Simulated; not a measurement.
# FeB6Rb2K, PBE: a self-consistent calculation at fixed positions

Program: an electronic-structure code (development build), plane waves with its own PAW datasets. The cell is a known structure type with other elements put in, then strained and with its atoms displaced. It was generated, and needn't be a real material.

## Input

Lengths are in Å, energies in eV and positions fractional. Keys for the starting density, mixing and convergence are left out.

```yaml
crystal:
  lattice:
    - [-0.124372, 4.157452, 4.226137]
    - [4.375552, -0.109664, 4.21143]
    - [4.275495, 4.042687, -0.009607]
  atoms:
    - { symbol: Fe, position: [0.981255, 0.018274, 0.008852] }
    - { symbol: B, position: [0.782696, 0.184639, 0.248143] }
    - { symbol: B, position: [0.214679, 0.773898, 0.222213] }
    - { symbol: B, position: [0.206708, 0.79473, 0.76748] }
    - { symbol: B, position: [0.780884, 0.224141, 0.781353] }
    - { symbol: B, position: [0.235532, 0.21394, 0.790762] }
    - { symbol: B, position: [0.823867, 0.740883, 0.217369] }
    - { symbol: Rb, position: [0.246773, 0.220838, 0.269928] }
    - { symbol: Rb, position: [0.75012, 0.751796, 0.745076] }
    - { symbol: K, position: [0.487373, 0.508286, 0.520539] }
kpoints:
  mp_grid: { grid: [4, 4, 4], shift: [0.0, 0.0, 0.0] }
magnetization:
  spin_polarized: false
scf:
  occupations: { method: cold, width: 0.0159 }
  lower_state_search: "off"
hamiltonian:
  pseudopotentials: { kind: paw }
  xc: pbe
basis:
  ecutwfc: 420
```

## Result

- Free energy: -13467.2480 eV per cell, -1346.7248 eV per atom (its zero depends on the PAW datasets)
- Energy extrapolated to zero smearing: -13467.2479 eV per cell
- Valence electrons: 61
- k-points at the start of the run: 36
- Spin: not polarised

Electrons near each atom are the smooth valence density's integral over a sphere (radii in Å: Fe 1.40, B 1.15, Rb 1.40, K 1.40). The spheres may overlap, only waves up to 11 Å⁻¹ are summed, and the values aren't ionic charges.

| Atom | Electrons |
|---|---|
| Fe 1 | 17.58 |
| B 2 | 2.66 |
| B 3 | 2.54 |
| B 4 | 2.40 |
| B 5 | 2.68 |
| B 6 | 2.49 |
| B 7 | 2.54 |
| Rb 8 | 7.60 |
| Rb 9 | 7.59 |
| K 10 | 8.47 |

Long-wave Fourier components of the smooth valence density, as its integral over the cell times exp(-iG·r), in electrons:

| h k l | d, Å | Re | Im |
|---|---|---|---|
| 1 0 0 | 5.005 | 10.2 | 0.98 |
| 0 1 0 | 4.983 | 10.6 | -1.08 |
| 0 0 1 | 4.830 | 7.89 | 0.11 |
| 1 1 1 | 4.816 | 8.75 | -0.07 |
| 0 1 1 | 4.383 | 12.3 | -3.55 |
| 1 1 0 | 4.223 | 12.6 | -0.25 |
| 1 0 1 | 4.151 | 12.4 | 0.03 |
| 1 -1 0 | 3.096 | 22.8 | 1.86 |
| 1 0 -1 | 3.050 | 22.8 | 3.85 |
| 1 2 1 | 3.033 | 22.6 | -2.06 |
| 2 1 1 | 2.962 | 22.6 | 1.96 |
| 0 1 -1 | 2.959 | 22.1 | 0.54 |
| 1 1 2 | 2.938 | 22.0 | -2.63 |
| 1 -1 -1 | 2.665 | 6.03 | 1.73 |

This state isn't known to be the ground state.
